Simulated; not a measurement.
# Ga2O6Nb2F2, a composed functional: a self-consistent calculation at fixed positions

Program: an electronic-structure code (development build), plane waves with its own PAW datasets. The cell is a known structure type with other elements put in, then strained and with its atoms displaced. It was generated, and needn't be a real material.

## Input

Lengths are in Å, energies in eV and positions fractional. Keys for the starting density, mixing and convergence are left out.

```yaml
crystal:
  lattice:
    - [3.816063, 5.784867, -0.077195]
    - [-3.896266, 5.814869, 0.023294]
    - [0.280388, 0.42258, 3.869167]
  atoms:
    - { symbol: Ga, position: [0.643656, 0.816819, 0.300442] }
    - { symbol: Ga, position: [0.359001, 0.194353, 0.707337] }
    - { symbol: O, position: [0.312492, 0.484479, 0.699483] }
    - { symbol: O, position: [0.690759, 0.500369, 0.284037] }
    - { symbol: O, position: [0.398611, 0.891161, 0.658643] }
    - { symbol: O, position: [0.602488, 0.11307, 0.323977] }
    - { symbol: Nb, position: [0.155625, 0.804404, 0.735438] }
    - { symbol: Nb, position: [0.841098, 0.203808, 0.252823] }
    - { symbol: O, position: [0.080774, 0.847345, 0.253427] }
    - { symbol: O, position: [0.913499, 0.151775, 0.767994] }
    - { symbol: F, position: [0.836604, 0.749363, 0.810916] }
    - { symbol: F, position: [0.146562, 0.254062, 0.173994] }
kpoints:
  mp_grid: { grid: [3, 3, 5], shift: [0.5, 0.5, 0.0] }
magnetization:
  spin_polarized: false
scf:
  occupations: { method: fermi_dirac, width: 0.1044 }
  lower_state_search: "off"
hamiltonian:
  pseudopotentials: { kind: paw }
  xc: { exchange: { rpw86: 0.64, slater: 0.36 }, correlation: pbe }
basis:
  ecutwfc: 420
```

## Result

- Free energy: -21564.9496 eV per cell, -1797.0791 eV per atom (its zero depends on the PAW datasets)
- Energy extrapolated to zero smearing: -21564.8528 eV per cell
- Valence electrons: 102
- k-points at the start of the run: 23
- Spin: not polarised

Electrons near each atom are the smooth valence density's integral over a sphere (radii in Å: Ga 1.40, O 0.95, Nb 1.40, F 0.96). The spheres may overlap, only waves up to 11 Å⁻¹ are summed, and the values aren't ionic charges.

| Atom | Electrons |
|---|---|
| Ga 1 | 12.06 |
| Ga 2 | 12.12 |
| O 3 | 5.54 |
| O 4 | 5.56 |
| O 5 | 5.67 |
| O 6 | 5.69 |
| Nb 7 | 11.42 |
| Nb 8 | 11.67 |
| O 9 | 5.71 |
| O 10 | 5.73 |
| F 11 | 6.63 |
| F 12 | 6.65 |

Long-wave Fourier components of the smooth valence density, as its integral over the cell times exp(-iG·r), in electrons:

| h k l | d, Å | Re | Im |
|---|---|---|---|
| 0 1 0 | 6.454 | 18.9 | -1.11 |
| 1 0 0 | 6.354 | 1.22 | 0.88 |
| 1 1 0 | 5.768 | -1.55 | 0.59 |
| 0 0 1 | 3.874 | -8.83 | -0.10 |
| 1 -1 0 | 3.849 | 4.43 | 0.20 |
| 1 0 1 | 3.477 | 37.9 | 0.48 |
| 1 2 0 | 3.464 | -3.92 | -0.45 |
| 2 1 0 | 3.417 | 29.2 | -1.26 |
| 1 1 1 | 3.383 | -10.4 | -1.71 |
| 0 1 1 | 3.334 | -7.96 | -2.05 |
| 0 1 -1 | 3.310 | 1.41 | -1.92 |
| 0 2 0 | 3.227 | -27.9 | 2.63 |
| 2 0 0 | 3.177 | -13.1 | -0.21 |
| 1 0 -1 | 3.161 | -14.8 | 1.19 |

This state isn't known to be the ground state.
